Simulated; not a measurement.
# Se8Pd2La4, r2SCAN: a self-consistent calculation at fixed positions

Program: an electronic-structure code (development build), plane waves with its own PAW datasets. The cell is a known structure type with other elements put in, then strained and with its atoms displaced. It was generated, and needn't be a real material.

## Input

Lengths are in Å, energies in eV and positions fractional. Keys for the starting density, mixing and convergence are left out.

```yaml
crystal:
  lattice:
    - [-5.657433, -0.083922, 4.338632]
    - [5.889938, -0.002014, 4.636164]
    - [0.166459, 7.264928, 4.41999]
  atoms:
    - { symbol: Se, position: [0.98314, 0.531679, 0.760379] }
    - { symbol: Se, position: [0.303, 0.745373, 0.249743] }
    - { symbol: Se, position: [0.29543, 0.235872, 0.259506] }
    - { symbol: Se, position: [0.495749, 0.560349, 0.743144] }
    - { symbol: Pd, position: [0.994185, 0.998623, 0.998145] }
    - { symbol: Pd, position: [0.757382, 0.253204, 0.500432] }
    - { symbol: La, position: [0.925684, 0.832905, 0.449565] }
    - { symbol: La, position: [0.281905, 0.380605, 0.561079] }
    - { symbol: La, position: [0.583715, 0.175861, 0.948694] }
    - { symbol: La, position: [0.129985, 0.528627, 0.058331] }
    - { symbol: Se, position: [0.783243, 0.118064, 0.213093] }
    - { symbol: Se, position: [0.334874, 0.99558, 0.784141] }
    - { symbol: Se, position: [0.863229, 0.034706, 0.718887] }
    - { symbol: Se, position: [0.752535, 0.578748, 0.27865] }
kpoints:
  mp_grid: { grid: [3, 3, 3], shift: [0.5, 0.5, 0.0] }
magnetization:
  spin_polarized: false
scf:
  occupations: { method: fermi_dirac }
  lower_state_search: "off"
hamiltonian:
  pseudopotentials: { kind: paw }
  xc: r2scan
basis:
  ecutwfc: 500
```

## Result

- Free energy: -82876.8859 eV per cell, -5919.7776 eV per atom (its zero depends on the PAW datasets)
- Energy extrapolated to zero smearing: -82876.6936 eV per cell
- Valence electrons: 208
- k-points at the start of the run: 14
- Spin: not polarised

Electrons near each atom are the smooth valence density's integral over a sphere (radii in Å: Se 1.40, Pd 1.40, La 1.40). The spheres may overlap, only waves up to 11 Å⁻¹ are summed, and the values aren't ionic charges.

| Atom | Electrons |
|---|---|
| Se 1 | 15.11 |
| Se 2 | 15.10 |
| Se 3 | 15.10 |
| Se 4 | 15.12 |
| Pd 5 | 17.14 |
| Pd 6 | 17.16 |
| La 7 | 8.15 |
| La 8 | 8.17 |
| La 9 | 8.18 |
| La 10 | 8.16 |
| Se 11 | 15.11 |
| Se 12 | 15.07 |
| Se 13 | 15.12 |
| Se 14 | 15.08 |

Long-wave Fourier components of the smooth valence density, as its integral over the cell times exp(-iG·r), in electrons:

| h k l | d, Å | Re | Im |
|---|---|---|---|
| 0 0 1 | 7.306 | 0.54 | 0.42 |
| 0 1 0 | 6.521 | 9.06 | -17.9 |
| 0 1 1 | 6.487 | 17.9 | 9.38 |
| 1 0 0 | 6.303 | 17.5 | 11.0 |
| 1 0 1 | 6.188 | 8.71 | -15.7 |
| 1 -1 0 | 5.767 | -2.04 | 2.78 |
| 1 -1 -1 | 4.560 | 3.62 | 0.03 |
| 1 -1 1 | 4.495 | -0.98 | 0.06 |
| 1 1 1 | 4.482 | 1.01 | 1.36 |
| 0 1 -1 | 4.058 | 18.7 | 5.25 |
| 0 1 2 | 4.033 | 5.70 | -16.6 |
| 1 0 -1 | 4.026 | 6.44 | -16.2 |
| 1 0 2 | 3.937 | 20.6 | 6.72 |
| 1 1 0 | 3.854 | 28.8 | 8.71 |

This state isn't known to be the ground state.
